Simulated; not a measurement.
# Hf2V4, BLYP with spin-orbit coupling: a self-consistent calculation at fixed positions

Program: an electronic-structure code (development build), plane waves with its own PAW datasets. The cell is strained, with displaced atoms. It was generated, and needn't be a real material.

## Input

Lengths are in Å, energies in eV and positions fractional. Keys for the starting density, mixing and convergence are left out.

```yaml
crystal:
  lattice:
    - [-1.8e-05, 3.750294, 3.750413]
    - [3.750131, 3.6e-05, 3.750359]
    - [3.750078, 3.750187, 8.9e-05]
  atoms:
    - { symbol: Hf, position: [0.998266, 0.01195, 0.978665] }
    - { symbol: Hf, position: [0.257988, 0.232988, 0.334741] }
    - { symbol: V, position: [0.571663, 0.650932, 0.627054] }
    - { symbol: V, position: [0.130708, 0.627516, 0.613861] }
    - { symbol: V, position: [0.599695, 0.70181, 0.129374] }
    - { symbol: V, position: [0.635934, 0.102613, 0.649244] }
kpoints:
  mp_grid: { grid: [4, 4, 4], shift: [0.0, 0.0, 0.0] }
magnetization:
  noncollinear: true
  spin_orbit: true
scf:
  occupations: { method: gaussian, width: 0.0201 }
hamiltonian:
  pseudopotentials: { kind: paw_fr }
  xc: blyp
basis:
  ecutwfc: 420
```

## Result

- Free energy: -43202.7513 eV per cell, -7200.4586 eV per atom (its zero depends on the PAW datasets)
- Energy extrapolated to zero smearing: -43202.7501 eV per cell
- Valence electrons: 104
- k-points at the start of the run: 36
- Spin: spinor wavefunctions, with every site's spin moment under 0.01 μB

Electrons near each atom are the smooth valence density's integral over a sphere (radii in Å: Hf 1.40, V 1.40). The spheres may overlap, only waves up to 11 Å⁻¹ are summed, and the values aren't ionic charges.

| Atom | Electrons |
|---|---|
| Hf 1 | 24.02 |
| Hf 2 | 24.09 |
| V 3 | 12.41 |
| V 4 | 12.38 |
| V 5 | 12.41 |
| V 6 | 12.39 |

Long-wave Fourier components of the smooth valence density, as its integral over the cell times exp(-iG·r), in electrons:

| h k l | d, Å | Re | Im |
|---|---|---|---|
| 1 0 0 | 4.330 | 2.49 | -10.0 |
| 1 1 1 | 4.330 | 12.2 | 10.1 |
| 0 1 0 | 4.330 | 15.3 | -2.94 |
| 0 0 1 | 4.330 | -3.93 | -0.26 |
| 1 1 0 | 3.750 | -1.66 | -1.81 |
| 1 0 1 | 3.750 | 2.41 | 14.4 |
| 0 1 1 | 3.750 | 5.43 | 8.29 |
| 2 1 1 | 2.652 | 30.3 | -12.7 |
| 1 2 1 | 2.652 | 28.3 | -11.9 |
| 0 1 -1 | 2.652 | 29.3 | 5.50 |
| 1 0 -1 | 2.652 | 29.6 | 8.04 |
| 1 -1 0 | 2.652 | 29.3 | 8.82 |
| 1 1 2 | 2.652 | 24.4 | -9.61 |
| 2 2 1 | 2.261 | 22.3 | -18.4 |

This state isn't known to be the ground state.
